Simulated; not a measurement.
# Li6Sb2Fe, PBE: a self-consistent calculation at fixed positions

Program: an electronic-structure code (development build), plane waves with its own PAW datasets. The cell is a known structure type with other elements put in, then strained and with its atoms displaced. It was generated, and needn't be a real material.

## Input

Lengths are in Å, energies in eV and positions fractional. Keys for the starting density, mixing and convergence are left out.

```yaml
crystal:
  lattice:
    - [3.301168, 6.069651, 0.016553]
    - [-3.374534, 6.112008, 0.09885]
    - [-0.042705, 0.034574, 3.583873]
  atoms:
    - { symbol: Li, position: [0.226752, 0.764127, 0.988109] }
    - { symbol: Li, position: [0.750502, 0.993881, 0.005625] }
    - { symbol: Li, position: [0.981575, 0.262448, 0.067722] }
    - { symbol: Sb, position: [0.369197, 0.304262, 0.93365] }
    - { symbol: Sb, position: [0.664774, 0.641517, 0.04158] }
    - { symbol: Li, position: [0.633767, 0.388231, 0.515945] }
    - { symbol: Li, position: [0.380914, 0.028551, 0.459471] }
    - { symbol: Li, position: [0.001609, 0.568287, 0.533116] }
    - { symbol: Fe, position: [0.053883, 0.986276, 0.459119] }
kpoints:
  mp_grid: { grid: [3, 3, 5], shift: [0.5, 0.0, 0.0] }
magnetization:
  spin_polarized: false
scf:
  occupations: { method: fermi_dirac }
  lower_state_search: "off"
hamiltonian:
  pseudopotentials: { kind: paw }
  xc: pbe
basis:
  ecutwfc: 420
```

## Result

- Free energy: -18675.4202 eV per cell, -2075.0467 eV per atom (its zero depends on the PAW datasets)
- Energy extrapolated to zero smearing: -18675.2244 eV per cell
- Valence electrons: 64
- k-points at the start of the run: 23
- Spin: not polarised

Electrons near each atom are the smooth valence density's integral over a sphere (radii in Å: Li 1.40, Sb 1.40, Fe 1.40). The spheres may overlap, only waves up to 11 Å⁻¹ are summed, and the values aren't ionic charges.

| Atom | Electrons |
|---|---|
| Li 1 | 3.13 |
| Li 2 | 2.97 |
| Li 3 | 3.23 |
| Sb 4 | 13.24 |
| Sb 5 | 13.23 |
| Li 6 | 2.96 |
| Li 7 | 2.98 |
| Li 8 | 2.80 |
| Fe 9 | 15.37 |

Long-wave Fourier components of the smooth valence density, as its integral over the cell times exp(-iG·r), in electrons:

| h k l | d, Å | Re | Im |
|---|---|---|---|
| 1 1 0 | 6.090 | 4.34 | -4.84 |
| 0 1 0 | 5.883 | 2.96 | -1.86 |
| 1 0 0 | 5.823 | 0.35 | -2.74 |
| 0 0 1 | 3.583 | 7.08 | -2.38 |
| 1 2 0 | 3.487 | 27.2 | 3.32 |
| 2 1 0 | 3.450 | 25.9 | -7.26 |
| 1 -1 0 | 3.337 | 24.3 | -11.1 |
| 1 1 1 | 3.114 | -22.1 | -0.75 |
| 0 1 1 | 3.102 | -11.8 | -4.69 |
| 1 0 -1 | 3.068 | -21.5 | 9.54 |
| 1 1 -1 | 3.063 | -7.12 | 6.09 |
| 2 2 0 | 3.045 | 0.04 | -7.47 |
| 1 0 1 | 3.035 | -14.2 | 1.04 |
| 0 1 -1 | 3.019 | -20.4 | 2.71 |

This state isn't known to be the ground state.
